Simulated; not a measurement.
# NiReP6, PBE with spin-orbit coupling: a self-consistent calculation at fixed positions

Program: an electronic-structure code (development build), plane waves with its own PAW datasets. The cell is a known structure type with other elements put in, at an estimated volume. It was generated, and needn't be a real material.

## Input

Lengths are in Å, energies in eV and positions fractional. Keys for the starting density, mixing and convergence are left out.

```yaml
crystal:
  lattice:
    - [2.82421648, 4.89168265, 0.0]
    - [-2.82421648, 4.89168265, 0.0]
    - [-2.82421648, 1.63055686, 5.02972429]
  atoms:
    - { symbol: Ni, position: [0.5, 0.0, 0.5], spin: 2, spin_axis: [-0.47114, 0.27201, 0.83907] }
    - { symbol: Re, position: [0.0, 0.0, 0.0], spin: 2, spin_axis: [-0.47114, 0.27201, 0.83907] }
    - { symbol: P, position: [0.421, 0.56, 0.249] }
    - { symbol: P, position: [0.019, 0.172, 0.249] }
    - { symbol: P, position: [0.809, 0.77, 0.249] }
    - { symbol: P, position: [0.579, 0.44, 0.751] }
    - { symbol: P, position: [0.981, 0.828, 0.751] }
    - { symbol: P, position: [0.191, 0.23, 0.751] }
kpoints:
  mp_grid: { grid: [4, 5, 4], shift: [0.5, 0.5, 0.5] }
magnetization:
  noncollinear: true
  spin_orbit: true
scf:
  occupations: { method: fermi_dirac }
hamiltonian:
  pseudopotentials: { kind: paw_fr }
  xc: pbe
basis:
  ecutwfc: 420
```

## Result

- Free energy: -21263.3406 eV per cell, -2657.9176 eV per atom (its zero depends on the PAW datasets)
- Energy extrapolated to zero smearing: -21263.2566 eV per cell
- Valence electrons: 63
- k-points at the start of the run: 40
- Spin: spinor wavefunctions, with every site's spin moment under 0.01 μB

Electrons near each atom are the smooth valence density's integral over a sphere (radii in Å: Ni 1.38, Re 1.40, P 1.39). The spheres may overlap, only waves up to 11 Å⁻¹ are summed, and the values aren't ionic charges.

| Atom | Electrons |
|---|---|
| Ni 1 | 17.41 |
| Re 2 | 15.20 |
| P 3 | 4.57 |
| P 4 | 4.57 |
| P 5 | 4.58 |
| P 6 | 4.57 |
| P 7 | 4.57 |
| P 8 | 4.58 |

Long-wave Fourier components of the smooth valence density, as its integral over the cell times exp(-iG·r), in electrons:

| h k l | d, Å | Re | Im |
|---|---|---|---|
| 0 0 1 | 5.030 | -4.04 | 0.00 |
| 0 1 1 | 4.653 | -1.24 | 0.00 |
| 1 0 0 | 4.653 | -1.24 | 0.00 |
| 1 1 0 | 4.653 | -1.24 | 0.00 |
| 0 1 0 | 4.104 | 24.2 | 0.00 |
| 1 0 -1 | 4.104 | 24.2 | 0.00 |
| 1 1 1 | 4.104 | 24.2 | 0.00 |
| 1 1 -1 | 2.987 | 23.0 | 0.00 |
| 0 1 2 | 2.987 | 23.0 | 0.00 |
| 1 0 1 | 2.987 | 23.0 | 0.00 |
| 1 -1 -1 | 2.824 | 17.1 | 0.00 |
| 1 2 1 | 2.824 | 17.1 | 0.00 |
| 2 1 0 | 2.824 | 17.1 | 0.00 |
| 1 0 -2 | 2.568 | -6.62 | 0.00 |

This state isn't known to be the ground state.
